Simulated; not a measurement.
# Ag2S4Fe2, PBE: a self-consistent calculation at fixed positions

Program: an electronic-structure code (development build), plane waves with its own PAW datasets. The cell is strained, with displaced atoms. It was generated, and needn't be a real material.

## Input

Lengths are in Å, energies in eV and positions fractional. Keys for the starting density, mixing and convergence are left out.

```yaml
crystal:
  lattice:
    - [-0.036751, 5.596628, 0.356818]
    - [5.627888, -0.036751, 0.143751]
    - [2.664771, 2.455272, -4.796063]
  atoms:
    - { symbol: Ag, position: [0.002704, 0.997725, 0.003449] }
    - { symbol: Ag, position: [0.748103, 0.246263, 0.502688] }
    - { symbol: S, position: [0.368154, 0.410895, 0.76008] }
    - { symbol: S, position: [0.586372, 0.127943, 0.24296] }
    - { symbol: S, position: [0.869413, 0.839941, 0.745052] }
    - { symbol: S, position: [0.173942, 0.635921, 0.247214] }
    - { symbol: Fe, position: [0.507811, 0.501601, 0.004245] }
    - { symbol: Fe, position: [0.252648, 0.751659, 0.497423] }
kpoints:
  mp_grid: { grid: [4, 4, 4], shift: [0.5, 0.0, 0.5] }
magnetization:
  spin_polarized: false
scf:
  occupations: { method: fermi_dirac }
  lower_state_search: "off"
hamiltonian:
  pseudopotentials: { kind: paw }
  xc: pbe
basis:
  ecutwfc: 420
```

## Result

- Free energy: -27750.8637 eV per cell, -3468.8580 eV per atom (its zero depends on the PAW datasets)
- Energy extrapolated to zero smearing: -27750.7253 eV per cell
- Valence electrons: 94
- k-points at the start of the run: 32
- Spin: not polarised

Electrons near each atom are the smooth valence density's integral over a sphere (radii in Å: Ag 1.40, S 1.32, Fe 1.40). The spheres may overlap, only waves up to 11 Å⁻¹ are summed, and the values aren't ionic charges.

| Atom | Electrons |
|---|---|
| Ag 1 | 18.13 |
| Ag 2 | 18.11 |
| S 3 | 5.50 |
| S 4 | 5.48 |
| S 5 | 5.44 |
| S 6 | 5.55 |
| Fe 7 | 16.03 |
| Fe 8 | 16.02 |

Long-wave Fourier components of the smooth valence density, as its integral over the cell times exp(-iG·r), in electrons:

| h k l | d, Å | Re | Im |
|---|---|---|---|
| 1 0 0 | 5.151 | 0.06 | 0.95 |
| 0 1 0 | 5.017 | 1.51 | -0.29 |
| 0 0 1 | 5.010 | 0.41 | -0.68 |
| 0 1 1 | 4.796 | 0.69 | 0.68 |
| 1 0 1 | 4.618 | 0.07 | -0.22 |
| 1 -1 0 | 3.990 | 0.03 | -0.48 |
| 1 1 1 | 3.918 | -0.16 | -2.07 |
| 1 1 0 | 3.296 | 51.0 | 11.1 |
| 1 -1 -1 | 3.207 | 50.2 | -11.7 |
| 1 -1 1 | 3.042 | 48.0 | 8.63 |
| 1 0 -1 | 3.041 | 2.76 | -2.18 |
| 0 1 -1 | 2.941 | 0.96 | 2.10 |
| 1 1 2 | 2.912 | 47.0 | -10.9 |
| 0 2 1 | 2.811 | 37.4 | 0.44 |

This state isn't known to be the ground state.
